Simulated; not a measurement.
# F2Li2Pd2Se2, a composed functional: a self-consistent calculation at fixed positions

Program: an electronic-structure code (development build), plane waves with its own PAW datasets. The cell is disordered. It was generated, and needn't be a real material.

## Input

Lengths are in Å, energies in eV and positions fractional. Keys for the starting density, mixing and convergence are left out.

```yaml
crystal:
  lattice:
    - [4.897081, 0.699067, 0.560165]
    - [-0.348591, 4.833004, -0.101188]
    - [0.473905, -0.220056, 4.734884]
  atoms:
    - { symbol: F, position: [0.429179, 0.919877, 0.948012] }
    - { symbol: F, position: [0.468396, 0.193051, 0.167262] }
    - { symbol: Li, position: [0.793074, 0.108626, 0.717843] }
    - { symbol: Li, position: [0.284552, 0.273323, 0.614586] }
    - { symbol: Pd, position: [0.49827, 0.74903, 0.495288] }
    - { symbol: Pd, position: [0.786916, 0.624477, 0.943159] }
    - { symbol: Se, position: [0.260917, 0.558538, 0.090404] }
    - { symbol: Se, position: [0.0383, 0.048337, 0.190992] }
kpoints:
  mp_grid: { grid: [4, 4, 4], shift: [0.5, 0.5, 0.5] }
magnetization:
  spin_polarized: false
scf:
  occupations: { method: fermi_dirac }
  lower_state_search: "off"
hamiltonian:
  pseudopotentials: { kind: paw }
  xc: { exchange: r2scan, correlation: pbesol }
basis:
  ecutwfc: 500
```

## Result

- Free energy: -26984.0577 eV per cell, -3373.0072 eV per atom (its zero depends on the PAW datasets)
- Energy extrapolated to zero smearing: -26984.0175 eV per cell
- Valence electrons: 88
- k-points at the start of the run: 32
- Spin: not polarised

Electrons near each atom are the smooth valence density's integral over a sphere (radii in Å: F 0.96, Li 1.40, Pd 1.40, Se 1.40). The spheres may overlap, only waves up to 11 Å⁻¹ are summed, and the values aren't ionic charges.

| Atom | Electrons |
|---|---|
| F 1 | 6.89 |
| F 2 | 6.83 |
| Li 3 | 2.81 |
| Li 4 | 2.79 |
| Pd 5 | 17.26 |
| Pd 6 | 17.31 |
| Se 7 | 15.23 |
| Se 8 | 15.09 |

Long-wave Fourier components of the smooth valence density, as its integral over the cell times exp(-iG·r), in electrons:

| h k l | d, Å | Re | Im |
|---|---|---|---|
| 1 0 0 | 4.857 | -11.2 | -6.06 |
| 0 1 0 | 4.816 | -1.28 | 19.9 |
| 0 0 1 | 4.646 | 21.9 | -14.7 |
| 1 0 1 | 3.775 | -2.30 | -6.25 |
| 1 1 0 | 3.573 | -2.34 | -13.3 |
| 0 1 -1 | 3.504 | -1.03 | 6.13 |
| 1 -1 0 | 3.285 | 9.18 | 9.89 |
| 0 1 1 | 3.203 | -14.3 | -6.89 |
| 1 0 -1 | 3.053 | 23.6 | 4.00 |
| 1 -1 1 | 2.982 | 3.88 | -21.3 |
| 1 1 1 | 2.960 | 0.12 | -3.14 |
| 1 1 -1 | 2.720 | -10.8 | 20.8 |
| 1 -1 -1 | 2.458 | -3.01 | -6.22 |
| 2 0 0 | 2.429 | 4.67 | 8.56 |

This state isn't known to be the ground state.
